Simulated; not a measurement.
# Pt2Li2O8Ni, PBE: a self-consistent calculation at fixed positions

Program: an electronic-structure code (development build), plane waves with its own PAW datasets. The cell is a known structure type with other elements put in, at an estimated volume. It was generated, and needn't be a real material.

## Input

Lengths are in Å, energies in eV and positions fractional. Keys for the starting density, mixing and convergence are left out.

```yaml
crystal:
  lattice:
    - [4.88742, 0.0, 0.0]
    - [-2.397705, 5.038206, 0.0]
    - [0.150238, 2.177357, 5.392029]
  atoms:
    - { symbol: Pt, position: [0.2643, 0.5337, 0.6649] }
    - { symbol: Pt, position: [0.7357, 0.4663, 0.3351] }
    - { symbol: Li, position: [0.027, 0.072, 0.254] }
    - { symbol: Li, position: [0.973, 0.928, 0.746] }
    - { symbol: O, position: [0.9678, 0.2421, 0.9231] }
    - { symbol: O, position: [0.0322, 0.7579, 0.0769] }
    - { symbol: O, position: [0.5136, 0.7499, 0.81] }
    - { symbol: O, position: [0.4864, 0.2501, 0.19] }
    - { symbol: O, position: [0.5482, 0.7218, 0.3299] }
    - { symbol: O, position: [0.4518, 0.2782, 0.6701] }
    - { symbol: O, position: [0.0437, 0.7276, 0.543] }
    - { symbol: O, position: [0.9563, 0.2724, 0.457] }
    - { symbol: Ni, position: [0.5, 0.0, 0.0] }
kpoints:
  mp_grid: { grid: [4, 4, 4], shift: [0.5, 0.5, 0.0] }
magnetization:
  spin_polarized: false
scf:
  occupations: { method: gaussian, width: 0.0223 }
  lower_state_search: "off"
hamiltonian:
  pseudopotentials: { kind: paw }
  xc: pbe
basis:
  ecutwfc: 420
```

## Result

- Free energy: -35822.3596 eV per cell, -2755.5661 eV per atom (its zero depends on the PAW datasets)
- Energy extrapolated to zero smearing: -35822.3578 eV per cell
- Valence electrons: 108
- k-points at the start of the run: 32
- Spin: not polarised

Electrons near each atom are the smooth valence density's integral over a sphere (radii in Å: Pt 1.40, Li 1.40, O 0.95, Ni 1.38). The spheres may overlap, only waves up to 11 Å⁻¹ are summed, and the values aren't ionic charges.

| Atom | Electrons |
|---|---|
| Pt 1 | 18.20 |
| Pt 2 | 18.20 |
| Li 3 | 3.55 |
| Li 4 | 3.55 |
| O 5 | 5.72 |
| O 6 | 5.72 |
| O 7 | 5.71 |
| O 8 | 5.71 |
| O 9 | 5.66 |
| O 10 | 5.66 |
| O 11 | 5.71 |
| O 12 | 5.71 |
| Ni 13 | 17.58 |

Long-wave Fourier components of the smooth valence density, as its integral over the cell times exp(-iG·r), in electrons:

| h k l | d, Å | Re | Im |
|---|---|---|---|
| 0 0 1 | 5.392 | -1.21 | 0.00 |
| 0 1 0 | 4.672 | -10.5 | 0.00 |
| 0 1 1 | 4.451 | 26.2 | 0.00 |
| 1 -1 0 | 4.331 | -14.4 | 0.00 |
| 1 0 0 | 4.329 | -13.3 | 0.00 |
| 1 0 1 | 3.751 | 8.86 | 0.00 |
| 1 -1 -1 | 3.659 | 10.8 | 0.00 |
| 1 -1 1 | 3.151 | -32.8 | 0.00 |
| 1 0 -1 | 3.094 | -31.6 | 0.00 |
| 0 1 -1 | 3.016 | 30.5 | 0.00 |
| 0 1 2 | 2.841 | 21.6 | 0.00 |
| 1 1 1 | 2.742 | -30.8 | 0.00 |
| 1 -2 -1 | 2.706 | -30.0 | 0.00 |
| 0 0 2 | 2.696 | 1.41 | 0.00 |

This state isn't known to be the ground state.
